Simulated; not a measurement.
# TbSi2Be2, PBE: a self-consistent calculation at fixed positions

Program: an electronic-structure code (development build), plane waves with its own PAW datasets. The cell is a known structure type with other elements put in, then strained and with its atoms displaced. It was generated, and needn't be a real material.

## Input

Lengths are in Å, energies in eV and positions fractional. Keys for the starting density, mixing and convergence are left out.

```yaml
crystal:
  lattice:
    - [1.897026, 3.329605, -0.002516]
    - [-1.925339, 3.345952, 0.067634]
    - [-0.121792, 0.065274, 6.626185]
  atoms:
    - { symbol: Tb, position: [0.971808, 0.968635, 0.008481] }
    - { symbol: Si, position: [0.383911, 0.278145, 0.300708] }
    - { symbol: Si, position: [0.708524, 0.625336, 0.701287] }
    - { symbol: Be, position: [0.302869, 0.356483, 0.62343] }
    - { symbol: Be, position: [0.699501, 0.645696, 0.38764] }
kpoints:
  mp_grid: { grid: [5, 5, 3], shift: [0.5, 0.0, 0.0] }
magnetization:
  spin_polarized: false
scf:
  occupations: { method: fermi_dirac }
  lower_state_search: "off"
hamiltonian:
  pseudopotentials: { kind: paw }
  xc: pbe
basis:
  ecutwfc: 420
```

## Result

- Free energy: -11395.9819 eV per cell, -2279.1964 eV per atom (its zero depends on the PAW datasets)
- Energy extrapolated to zero smearing: -11395.5770 eV per cell
- Valence electrons: 31
- k-points at the start of the run: 38
- Spin: not polarised

Electrons near each atom are the smooth valence density's integral over a sphere (radii in Å: Tb 1.40, Si 1.40, Be 1.31). The spheres may overlap, only waves up to 11 Å⁻¹ are summed, and the values aren't ionic charges.

| Atom | Electrons |
|---|---|
| Tb 1 | 16.88 |
| Si 2 | 3.51 |
| Si 3 | 3.55 |
| Be 4 | 2.17 |
| Be 5 | 2.19 |

Long-wave Fourier components of the smooth valence density, as its integral over the cell times exp(-iG·r), in electrons:

| h k l | d, Å | Re | Im |
|---|---|---|---|
| 0 0 1 | 6.622 | 12.5 | -0.80 |
| 1 1 0 | 3.337 | 9.31 | 4.61 |
| 0 1 0 | 3.327 | 10.0 | 2.07 |
| 0 0 2 | 3.311 | 10.2 | -1.33 |
| 1 0 0 | 3.304 | 10.4 | 2.67 |
| 0 1 1 | 3.024 | 11.2 | 1.09 |
| 1 1 1 | 3.004 | 13.0 | 3.71 |
| 1 0 -1 | 2.983 | 12.7 | 1.99 |
| 1 1 -1 | 2.957 | 10.1 | 4.79 |
| 1 0 1 | 2.931 | 11.0 | 1.80 |
| 0 1 -1 | 2.925 | 12.8 | 3.45 |
| 0 1 2 | 2.397 | 9.76 | 1.16 |
| 1 1 2 | 2.373 | 9.49 | 2.41 |
| 1 0 -2 | 2.365 | 9.45 | 2.69 |

This state isn't known to be the ground state.
